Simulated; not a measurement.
# O8Ba6Bi2, r2SCAN: a self-consistent calculation at fixed positions

Program: an electronic-structure code (development build), plane waves with its own PAW datasets. The cell is a known structure type with other elements put in, at an estimated volume. It was generated, and needn't be a real material.

## Input

Lengths are in Å, energies in eV and positions fractional. Keys for the starting density, mixing and convergence are left out.

```yaml
crystal:
  lattice:
    - [6.492269, 0.0, 0.0]
    - [-1.769087, 6.394287, 0.0]
    - [-0.867449, -1.862507, 7.416447]
  atoms:
    - { symbol: O, position: [0.0162, 0.1015, 0.2333] }
    - { symbol: O, position: [0.9838, 0.8985, 0.7667] }
    - { symbol: Ba, position: [0.1629, 0.768, 0.1675] }
    - { symbol: Ba, position: [0.8371, 0.232, 0.8325] }
    - { symbol: O, position: [0.1826, 0.5563, 0.4253] }
    - { symbol: O, position: [0.8174, 0.4437, 0.5747] }
    - { symbol: O, position: [0.7628, 0.4766, 0.147] }
    - { symbol: O, position: [0.2372, 0.5234, 0.853] }
    - { symbol: Bi, position: [0.83999, 0.29928, 0.31531] }
    - { symbol: Bi, position: [0.16001, 0.70072, 0.68469] }
    - { symbol: Ba, position: [0.3489, 0.2271, 0.5393] }
    - { symbol: Ba, position: [0.6511, 0.7729, 0.4607] }
    - { symbol: O, position: [0.5508, 0.0606, 0.2698] }
    - { symbol: O, position: [0.4492, 0.9394, 0.7302] }
    - { symbol: Ba, position: [0.3304, 0.226, 0.0241] }
    - { symbol: Ba, position: [0.6696, 0.774, 0.9759] }
kpoints:
  mp_grid: { grid: [3, 3, 3], shift: [0.5, 0.0, 0.0] }
magnetization:
  spin_polarized: false
scf:
  occupations: { method: gaussian, width: 0.0422 }
  lower_state_search: "off"
hamiltonian:
  pseudopotentials: { kind: paw }
  xc: r2scan
basis:
  ecutwfc: 500
```

## Result

- Free energy: -65163.7131 eV per cell, -4072.7321 eV per atom (its zero depends on the PAW datasets)
- Energy extrapolated to zero smearing: -65163.7078 eV per cell
- Valence electrons: 138
- k-points at the start of the run: 14
- Spin: not polarised

Electrons near each atom are the smooth valence density's integral over a sphere (radii in Å: O 0.95, Ba 1.40, Bi 1.40). The spheres may overlap, only waves up to 11 Å⁻¹ are summed, and the values aren't ionic charges.

| Atom | Electrons |
|---|---|
| O 1 | 5.72 |
| O 2 | 5.72 |
| Ba 3 | 7.49 |
| Ba 4 | 7.49 |
| O 5 | 5.72 |
| O 6 | 5.72 |
| O 7 | 5.72 |
| O 8 | 5.72 |
| Bi 9 | 13.38 |
| Bi 10 | 13.38 |
| Ba 11 | 7.41 |
| Ba 12 | 7.41 |
| O 13 | 5.73 |
| O 14 | 5.73 |
| Ba 15 | 7.45 |
| Ba 16 | 7.45 |

Long-wave Fourier components of the smooth valence density, as its integral over the cell times exp(-iG·r), in electrons:

| h k l | d, Å | Re | Im |
|---|---|---|---|
| 0 0 1 | 7.416 | -5.71 | 0.00 |
| 0 1 0 | 6.202 | -3.82 | 0.00 |
| 1 0 0 | 6.159 | 11.4 | 0.00 |
| 0 1 -1 | 5.456 | 24.3 | 0.00 |
| 1 -1 0 | 5.214 | -25.0 | 0.00 |
| 1 0 -1 | 5.213 | -17.1 | 0.00 |
| 1 -1 1 | 4.380 | 12.0 | 0.00 |
| 1 0 1 | 4.373 | 13.5 | 0.00 |
| 0 1 1 | 4.273 | -11.9 | 0.00 |
| 1 -1 -1 | 4.159 | 12.5 | 0.00 |
| 1 1 -1 | 3.841 | 16.4 | 0.00 |
| 1 1 0 | 3.836 | 3.06 | 0.00 |
| 0 0 2 | 3.708 | -17.2 | 0.00 |
| 0 1 -2 | 3.591 | -23.6 | 0.00 |

This state isn't known to be the ground state.
